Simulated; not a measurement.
# Ti4O8H8, PBE +U: a self-consistent calculation at fixed positions

Program: an electronic-structure code (development build), plane waves with its own PAW datasets. The cell is a known structure type with other elements put in, at an estimated volume. It was generated, and needn't be a real material.

## Input

Lengths are in Å, energies in eV and positions fractional. Keys for the starting density, mixing and convergence are left out.

```yaml
crystal:
  lattice:
    - [4.54424912, -5.44458785, 0.0]
    - [1.51474903, 5.44458785, 0.0]
    - [0.0, 0.0, -5.40336668]
  atoms:
    - { symbol: Ti, position: [0.409, 0.773, 0.75] }
    - { symbol: Ti, position: [0.909, 0.273, 0.75] }
    - { symbol: Ti, position: [0.091, 0.727, 0.25] }
    - { symbol: Ti, position: [0.591, 0.227, 0.25] }
    - { symbol: O, position: [0.22085, 0.33745, 0.7466] }
    - { symbol: O, position: [0.72085, 0.83745, 0.7466] }
    - { symbol: O, position: [0.27915, 0.16255, 0.2466] }
    - { symbol: O, position: [0.77915, 0.66255, 0.2466] }
    - { symbol: O, position: [0.1003, 0.6991, 0.8033] }
    - { symbol: O, position: [0.6003, 0.1991, 0.8033] }
    - { symbol: O, position: [0.3997, 0.8009, 0.3033] }
    - { symbol: O, position: [0.8997, 0.3009, 0.3033] }
    - { symbol: H, position: [0.2471, 0.2587, 0.5882] }
    - { symbol: H, position: [0.7471, 0.7587, 0.5882] }
    - { symbol: H, position: [0.2529, 0.2413, 0.0882] }
    - { symbol: H, position: [0.7529, 0.7413, 0.0882] }
    - { symbol: H, position: [0.04995, 0.85015, 0.8086] }
    - { symbol: H, position: [0.54995, 0.35015, 0.8086] }
    - { symbol: H, position: [0.45005, 0.64985, 0.3086] }
    - { symbol: H, position: [0.95005, 0.14985, 0.3086] }
kpoints:
  mp_grid: { grid: [3, 4, 4], shift: [0.5, 0.0, 0.5] }
magnetization:
  spin_polarized: true
scf:
  occupations: { method: fermi_dirac, width: 0.0236 }
hamiltonian:
  pseudopotentials: { kind: paw }
  xc: pbe
  hubbard:
    projectors: all-electron-ortho-atomic
    sites: [{ species: Ti, l: d, u_eff: 5.68 }]
basis:
  ecutwfc: 420
```

## Result

- Free energy: -14659.1609 eV per cell, -732.9580 eV per atom (its zero depends on the PAW datasets)
- Energy extrapolated to zero smearing: -14659.1609 eV per cell
- Valence electrons: 104
- k-points at the start of the run: 24 (the crystal's symmetry wasn't imposed)
- Spin: collinear
- Total spin moment of the cell: about 0.0 μB

Electrons near each atom are the smooth valence density's integral over a sphere (radii in Å: Ti 1.40, O 0.95, H 0.66). The spheres may overlap, only waves up to 11 Å⁻¹ are summed, and the values aren't ionic charges. The spin moments are the program's own, from other spheres that don't overlap.

| Atom | Electrons | Spin moment, μB |
|---|---|---|
| Ti 1 | 11.41 | -1.27 |
| Ti 2 | 11.41 | -1.27 |
| Ti 3 | 11.41 | 1.27 |
| Ti 4 | 11.41 | 1.27 |
| O 5 | 5.88 | 0.01 |
| O 6 | 5.88 | 0.01 |
| O 7 | 5.88 | -0.01 |
| O 8 | 5.88 | -0.01 |
| O 9 | 5.86 | 0.00 |
| O 10 | 5.86 | 0.00 |
| O 11 | 5.86 | 0.00 |
| O 12 | 5.86 | 0.00 |
| H 13 | 0.91 | -0.01 |
| H 14 | 0.91 | -0.01 |
| H 15 | 0.91 | 0.01 |
| H 16 | 0.91 | 0.01 |
| H 17 | 0.77 | 0.00 |
| H 18 | 0.77 | 0.00 |
| H 19 | 0.77 | 0.00 |
| H 20 | 0.77 | 0.00 |

Long-wave Fourier components of the smooth valence density, as its integral over the cell times exp(-iG·r), in electrons:

| h k l | d, Å | Re | Im |
|---|---|---|---|
| 1 -1 0 | 5.445 | -23.7 | 0.00 |
| 1 -1 1 | 3.835 | -26.4 | -5.42 |
| 1 -1 -1 | 3.835 | 26.4 | -5.42 |
| 2 0 0 | 2.919 | 0.26 | 0.00 |
| 1 1 0 | 2.919 | 0.26 | 0.00 |
| 2 -2 0 | 2.722 | 3.92 | 0.00 |
| 0 0 2 | 2.702 | -57.7 | 9.22 |
| 2 0 1 | 2.568 | -2.50 | -5.17 |
| 2 0 -1 | 2.568 | 2.50 | -5.17 |
| 1 1 1 | 2.568 | 2.50 | 5.17 |
| 1 1 -1 | 2.568 | -2.50 | 5.17 |
| 2 -2 1 | 2.431 | -3.91 | 4.01 |
| 2 -2 -1 | 2.431 | 3.91 | 4.01 |
| 1 -1 2 | 2.420 | 14.7 | -9.35 |

This state isn't known to be the ground state.
